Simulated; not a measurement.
# H4PtNa, LDA: a self-consistent calculation at fixed positions

Program: an electronic-structure code (development build), plane waves with its own PAW datasets. The cell is a crystal's, with a point defect. It was generated, and needn't be a real material.

## Input

Lengths are in Å, energies in eV and positions fractional. Keys for the starting density, mixing and convergence are left out.

```yaml
crystal:
  lattice:
    - [-2.615186, 2.72163, 3.486444]
    - [2.611299, -2.733924, 3.492959]
    - [2.475534, 2.594272, -3.495971]
  atoms:
    - { symbol: H, position: [0.204213, 0.218669, 0.430739] }
    - { symbol: H, position: [0.229305, 0.793532, 0.035058] }
    - { symbol: H, position: [0.781835, 0.799422, 0.568507] }
    - { symbol: H, position: [0.734409, 0.178831, 0.936612] }
    - { symbol: Pt, position: [0.006913, 0.991109, 0.9577] }
    - { symbol: Na, position: [0.274819, 0.770603, 0.531406] }
kpoints:
  mp_grid: { grid: [4, 5, 5], shift: [0.5, 0.0, 0.0] }
magnetization:
  spin_polarized: false
scf:
  occupations: { method: fermi_dirac }
  lower_state_search: "off"
hamiltonian:
  pseudopotentials: { kind: paw }
  xc: lda
basis:
  ecutwfc: 420
```

## Result

- Free energy: -13772.0704 eV per cell, -2295.3451 eV per atom (its zero depends on the PAW datasets)
- Energy extrapolated to zero smearing: -13772.0156 eV per cell
- Valence electrons: 31
- k-points at the start of the run: 50
- Spin: not polarised

Electrons near each atom are the smooth valence density's integral over a sphere (radii in Å: H 0.66, Pt 1.40, Na 1.40). The spheres may overlap, only waves up to 11 Å⁻¹ are summed, and the values aren't ionic charges.

| Atom | Electrons |
|---|---|
| H 1 | 0.61 |
| H 2 | 0.66 |
| H 3 | 0.86 |
| H 4 | 0.60 |
| Pt 5 | 17.40 |
| Na 6 | 8.26 |

Long-wave Fourier components of the smooth valence density, as its integral over the cell times exp(-iG·r), in electrons:

| h k l | d, Å | Re | Im |
|---|---|---|---|
| 0 1 -1 | 4.233 | 14.4 | -10.3 |
| 1 0 0 | 4.219 | 13.0 | -7.83 |
| 1 0 -1 | 4.111 | 13.5 | 3.23 |
| 0 1 0 | 4.106 | 15.5 | 8.06 |
| 1 -1 0 | 3.774 | 5.71 | -0.98 |
| 0 0 1 | 3.577 | 5.07 | 4.82 |
| 1 1 -1 | 3.490 | 7.74 | -2.29 |
| 1 -1 1 | 2.655 | 13.4 | -0.04 |
| 0 2 -1 | 2.564 | 15.3 | -1.98 |
| 2 0 -1 | 2.560 | 14.8 | -3.91 |
| 1 -1 -1 | 2.541 | 12.8 | -2.28 |
| 1 1 -2 | 2.502 | 13.8 | -3.71 |
| 1 1 0 | 2.494 | 14.7 | -1.35 |
| 1 -2 1 | 2.277 | 6.91 | -4.83 |

This state isn't known to be the ground state.
